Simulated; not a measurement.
# Fe2Cr4S8, r2SCAN: a self-consistent calculation at fixed positions

Program: an electronic-structure code (development build), plane waves with its own PAW datasets. The cell is disordered. It was generated, and needn't be a real material.

## Input

Lengths are in Å, energies in eV and positions fractional. Keys for the starting density, mixing and convergence are left out.

```yaml
crystal:
  lattice:
    - [5.384111, -2.428361, -0.151462]
    - [5.019491, 4.419737, 0.267942]
    - [-0.088501, 0.158061, 6.933237]
  atoms:
    - { symbol: Fe, position: [0.735738, 0.98174, 0.78393] }
    - { symbol: Fe, position: [0.327041, 0.258929, 0.551816] }
    - { symbol: Cr, position: [0.292742, 0.611249, 0.299445] }
    - { symbol: Cr, position: [0.398913, 0.815377, 0.627228] }
    - { symbol: Cr, position: [0.006028, 0.488119, 0.014102] }
    - { symbol: Cr, position: [0.900362, 0.122981, 0.144303] }
    - { symbol: S, position: [0.953323, 0.606685, 0.637994] }
    - { symbol: S, position: [0.44141, 0.171912, 0.047108] }
    - { symbol: S, position: [0.061562, 0.15664, 0.795925] }
    - { symbol: S, position: [0.563888, 0.78587, 0.038082] }
    - { symbol: S, position: [0.174999, 0.787994, 0.942612] }
    - { symbol: S, position: [0.636542, 0.958142, 0.349953] }
    - { symbol: S, position: [0.78692, 0.229019, 0.50311] }
    - { symbol: S, position: [0.764138, 0.563616, 0.334992] }
kpoints:
  mp_grid: { grid: [4, 3, 3], shift: [0.0, 0.0, 0.5] }
magnetization:
  spin_polarized: false
scf:
  occupations: { method: cold, width: 0.0142 }
  lower_state_search: "off"
hamiltonian:
  pseudopotentials: { kind: paw }
  xc: r2scan
basis:
  ecutwfc: 500
```

## Result

- Free energy: -29729.9896 eV per cell, -2123.5707 eV per atom (its zero depends on the PAW datasets)
- Energy extrapolated to zero smearing: -29729.9899 eV per cell
- Valence electrons: 136
- k-points at the start of the run: 19
- Spin: not polarised

Electrons near each atom are the smooth valence density's integral over a sphere (radii in Å: Fe 1.40, Cr 1.40, S 1.32). The spheres may overlap, only waves up to 11 Å⁻¹ are summed, and the values aren't ionic charges.

| Atom | Electrons |
|---|---|
| Fe 1 | 15.40 |
| Fe 2 | 15.23 |
| Cr 3 | 12.82 |
| Cr 4 | 12.81 |
| Cr 5 | 13.03 |
| Cr 6 | 12.88 |
| S 7 | 5.24 |
| S 8 | 5.27 |
| S 9 | 5.32 |
| S 10 | 5.38 |
| S 11 | 5.38 |
| S 12 | 5.27 |
| S 13 | 5.24 |
| S 14 | 5.32 |

Long-wave Fourier components of the smooth valence density, as its integral over the cell times exp(-iG·r), in electrons:

| h k l | d, Å | Re | Im |
|---|---|---|---|
| 0 0 1 | 6.911 | -1.08 | 4.59 |
| 0 1 0 | 6.087 | 9.81 | -0.64 |
| 1 0 0 | 5.372 | 1.73 | -2.48 |
| 1 1 0 | 5.247 | -8.95 | 9.80 |
| 0 1 1 | 4.737 | 0.30 | 20.7 |
| 0 1 -1 | 4.415 | 3.92 | -16.4 |
| 1 0 -1 | 4.397 | 25.6 | 17.8 |
| 1 1 -1 | 4.197 | 2.81 | 15.6 |
| 1 1 1 | 4.161 | -0.01 | -16.4 |
| 1 0 1 | 4.101 | 20.6 | 9.42 |
| 0 0 2 | 3.455 | 2.93 | -15.1 |
| 1 -1 0 | 3.391 | -14.5 | 30.3 |
| 1 2 0 | 3.297 | 20.2 | 12.5 |
| 1 -1 -1 | 3.152 | -11.8 | 5.67 |

This state isn't known to be the ground state.
